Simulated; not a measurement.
# Cu2W2O8, PBE +U: a self-consistent calculation at fixed positions

Program: an electronic-structure code (development build), plane waves with its own PAW datasets. The cell matches entry 4000806 of the Crystallography Open Database, at 1.001 times its volume per atom.

## Input

Lengths are in Å, energies in eV and positions fractional. Keys for the starting density, mixing and convergence are left out.

```yaml
crystal:
  lattice:
    - [4.62143601, 0.0, 0.0]
    - [0.53301562, 5.72401861, 0.0]
    - [-0.12548899, -0.10242183, 4.85580883]
  atoms:
    - { symbol: Cu, position: [0.4977, 0.6621, 0.2458] }
    - { symbol: Cu, position: [0.5023, 0.3379, 0.7542] }
    - { symbol: W, position: [0.01607, 0.1769, 0.25208] }
    - { symbol: W, position: [0.98393, 0.8231, 0.74792] }
    - { symbol: O, position: [0.2526, 0.358, 0.4232] }
    - { symbol: O, position: [0.7474, 0.642, 0.5768] }
    - { symbol: O, position: [0.2178, 0.888, 0.4306] }
    - { symbol: O, position: [0.7822, 0.112, 0.5694] }
    - { symbol: O, position: [0.7388, 0.387, 0.0941] }
    - { symbol: O, position: [0.2612, 0.613, 0.9059] }
    - { symbol: O, position: [0.7763, 0.904, 0.0613] }
    - { symbol: O, position: [0.2237, 0.096, 0.9387] }
kpoints:
  mp_grid: { grid: [4, 3, 4], shift: [0.5, 0.5, 0.5] }
magnetization:
  spin_polarized: true
scf:
  occupations: { method: fermi_dirac, width: 0.0342 }
hamiltonian:
  pseudopotentials: { kind: paw }
  xc: pbe
  hubbard:
    projectors: all-electron-ortho-atomic
    sites: [{ species: Cu, l: d, u_eff: 1.5 }]
basis:
  ecutwfc: 420
```

## Result

- Free energy: -38557.8451 eV per cell, -3213.1538 eV per atom (its zero depends on the PAW datasets)
- Energy extrapolated to zero smearing: -38557.8451 eV per cell
- Valence electrons: 114
- k-points at the start of the run: 24 (the crystal's symmetry wasn't imposed)
- Spin: collinear
- Total spin moment of the cell: about 0.0 μB

Electrons near each atom are the smooth valence density's integral over a sphere (radii in Å: Cu 1.40, W 1.40, O 0.95). The spheres may overlap, only waves up to 11 Å⁻¹ are summed, and the values aren't ionic charges. The spin moments are the program's own, from other spheres that don't overlap.

| Atom | Electrons | Spin moment, μB |
|---|---|---|
| Cu 1 | 18.88 | 0.62 |
| Cu 2 | 18.88 | -0.62 |
| W 3 | 13.69 | 0.00 |
| W 4 | 13.69 | 0.00 |
| O 5 | 5.81 | -0.05 |
| O 6 | 5.81 | 0.05 |
| O 7 | 5.80 | 0.05 |
| O 8 | 5.80 | -0.05 |
| O 9 | 5.78 | -0.01 |
| O 10 | 5.78 | 0.01 |
| O 11 | 5.78 | 0.00 |
| O 12 | 5.78 | 0.00 |

Long-wave Fourier components of the smooth valence density, as its integral over the cell times exp(-iG·r), in electrons:

| h k l | d, Å | Re | Im |
|---|---|---|---|
| 0 1 0 | 5.723 | -5.97 | 0.00 |
| 0 0 1 | 4.856 | 0.26 | 0.00 |
| 1 0 0 | 4.600 | -10.2 | 0.00 |
| 1 1 0 | 3.759 | 25.9 | 0.00 |
| 0 1 -1 | 3.742 | -9.20 | 0.00 |
| 0 1 1 | 3.665 | 8.20 | 0.00 |
| 1 -1 0 | 3.434 | 28.1 | 0.00 |
| 1 0 -1 | 3.380 | -0.07 | 0.00 |
| 1 0 1 | 3.301 | -3.26 | 0.00 |
| 1 1 -1 | 3.021 | 39.7 | 0.00 |
| 1 1 1 | 2.925 | -35.4 | 0.00 |
| 0 2 0 | 2.861 | -17.0 | 0.00 |
| 1 -1 -1 | 2.811 | -33.6 | 0.00 |
| 1 -1 1 | 2.797 | 32.2 | 0.00 |

This state isn't known to be the ground state.
